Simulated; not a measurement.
# SbCa2F6, PBE0: a self-consistent calculation at fixed positions

Program: an electronic-structure code (development build), plane waves with its own PAW datasets. The cell is a known structure type with other elements put in, then strained and with its atoms displaced. It was generated, and needn't be a real material.

## Input

Lengths are in Å, energies in eV and positions fractional. Keys for the starting density, mixing and convergence are left out.

```yaml
crystal:
  lattice:
    - [-0.095725, 4.02452, 3.992565]
    - [4.03333, -0.030862, 3.927702]
    - [3.89238, 3.818707, 0.110087]
  atoms:
    - { symbol: Sb, position: [0.008945, 0.997708, 0.009225] }
    - { symbol: Ca, position: [0.221571, 0.278264, 0.242336] }
    - { symbol: Ca, position: [0.749783, 0.753323, 0.758326] }
    - { symbol: F, position: [0.76787, 0.217498, 0.220937] }
    - { symbol: F, position: [0.206775, 0.78952, 0.216011] }
    - { symbol: F, position: [0.177717, 0.802243, 0.801668] }
    - { symbol: F, position: [0.767204, 0.211727, 0.809088] }
    - { symbol: F, position: [0.20217, 0.190003, 0.782968] }
    - { symbol: F, position: [0.77049, 0.795912, 0.219224] }
kpoints:
  mp_grid: { grid: [2, 2, 3], shift: [0, 0, 0] }
magnetization:
  spin_polarized: false
scf:
  occupations: { method: fermi_dirac }
hamiltonian:
  pseudopotentials: { kind: paw }
  xc: pbe0
basis:
  ecutwfc: 420
```

## Result

The hybrid ran on the mesh above. Its free energy and density were then corrected to a 4×4×4 mesh, by adding the change that a PBE run showed between the two meshes.

- Free energy: -14959.0949 eV per cell, -1662.1217 eV per atom (its zero depends on the PAW datasets)
- Valence electrons: 77
- k-points at the start of the run: 8
- Spin: not polarised

Electrons near each atom are the smooth valence density's integral over a sphere (radii in Å: Sb 1.40, Ca 1.40, F 0.96). The spheres may overlap, only waves up to 11 Å⁻¹ are summed, and the values aren't ionic charges.

| Atom | Electrons |
|---|---|
| Sb 1 | 19.47 |
| Ca 2 | 8.45 |
| Ca 3 | 8.45 |
| F 4 | 6.93 |
| F 5 | 7.09 |
| F 6 | 7.07 |
| F 7 | 6.94 |
| F 8 | 7.24 |
| F 9 | 6.95 |

Long-wave Fourier components of the smooth valence density, as its integral over the cell times exp(-iG·r), in electrons:

| h k l | d, Å | Re | Im |
|---|---|---|---|
| 1 0 0 | 4.701 | 21.2 | 0.54 |
| 0 1 0 | 4.596 | 20.5 | 0.22 |
| 1 1 1 | 4.555 | 20.4 | -0.46 |
| 0 0 1 | 4.385 | 20.9 | -1.17 |
| 0 1 1 | 4.005 | 10.6 | 1.70 |
| 1 0 1 | 3.929 | 10.4 | -0.24 |
| 1 1 0 | 3.902 | 10.8 | 0.60 |
| 1 -1 0 | 2.893 | 11.1 | -1.07 |
| 2 1 1 | 2.833 | 10.7 | -0.92 |
| 1 2 1 | 2.814 | 12.1 | -3.05 |
| 1 0 -1 | 2.776 | 10.7 | -0.41 |
| 1 1 2 | 2.724 | 10.4 | 0.79 |
| 0 1 -1 | 2.708 | 10.8 | -1.42 |
| 1 -1 -1 | 2.447 | 1.84 | -2.08 |

This state isn't known to be the ground state.
